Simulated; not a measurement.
# CaMg2Sb2, a composed functional: a self-consistent calculation at fixed positions

Program: an electronic-structure code (development build), plane waves with its own PAW datasets. The cell is disordered. It was generated, and needn't be a real material.

## Input

Lengths are in Å, energies in eV and positions fractional. Keys for the starting density, mixing and convergence are left out.

```yaml
crystal:
  lattice:
    - [5.651397, 0.120792, 2.331669]
    - [0.539983, 5.686006, -0.345438]
    - [-0.234764, 0.440473, 4.574019]
  atoms:
    - { symbol: Ca, position: [0.558758, 0.142033, 0.131743] }
    - { symbol: Mg, position: [0.959725, 0.027886, 0.451079] }
    - { symbol: Mg, position: [0.794508, 0.627736, 0.909579] }
    - { symbol: Sb, position: [0.117742, 0.5173, 0.275415] }
    - { symbol: Sb, position: [0.313321, 0.842828, 0.74911] }
kpoints:
  mp_grid: { grid: [3, 3, 4], shift: [0.0, 0.0, 0.5] }
magnetization:
  spin_polarized: false
scf:
  occupations: { method: fermi_dirac }
  lower_state_search: "off"
hamiltonian:
  pseudopotentials: { kind: paw }
  xc: { exchange: { b88: 0.3, rpw86: 0.7 }, correlation: vwn5 }
basis:
  ecutwfc: 420
```

## Result

- Free energy: -18910.1645 eV per cell, -3782.0329 eV per atom (its zero depends on the PAW datasets)
- Energy extrapolated to zero smearing: -18910.1129 eV per cell
- Valence electrons: 60
- k-points at the start of the run: 18
- Spin: not polarised

Electrons near each atom are the smooth valence density's integral over a sphere (radii in Å: Ca 1.40, Mg 1.40, Sb 1.40). The spheres may overlap, only waves up to 11 Å⁻¹ are summed, and the values aren't ionic charges.

| Atom | Electrons |
|---|---|
| Ca 1 | 8.47 |
| Mg 2 | 8.87 |
| Mg 3 | 8.86 |
| Sb 4 | 13.15 |
| Sb 5 | 13.13 |

Long-wave Fourier components of the smooth valence density, as the integral over the cell of the density times exp(-iG·r), in electrons:

| h k l | d, Å | Re | Im |
|---|---|---|---|
| 1 0 0 | 5.746 | 7.86 | -6.72 |
| 0 1 0 | 5.702 | 2.02 | 10.5 |
| 0 0 1 | 4.337 | 2.04 | -3.14 |
| 1 1 0 | 4.216 | -2.50 | 2.55 |
| 1 0 1 | 4.198 | -10.2 | -1.31 |
| 1 -1 0 | 3.898 | -14.0 | -2.50 |
| 1 1 1 | 3.481 | 9.07 | 6.96 |
| 0 1 1 | 3.456 | -21.4 | 9.64 |
| 0 1 -1 | 3.448 | 6.89 | -5.19 |
| 1 -1 1 | 3.288 | 3.94 | -9.24 |
| 1 0 -1 | 3.013 | -10.1 | 13.5 |
| 2 0 1 | 2.876 | -26.3 | -16.0 |
| 2 0 0 | 2.873 | -1.06 | 1.16 |
| 0 2 0 | 2.851 | 10.2 | -8.51 |

This state isn't known to be the ground state.
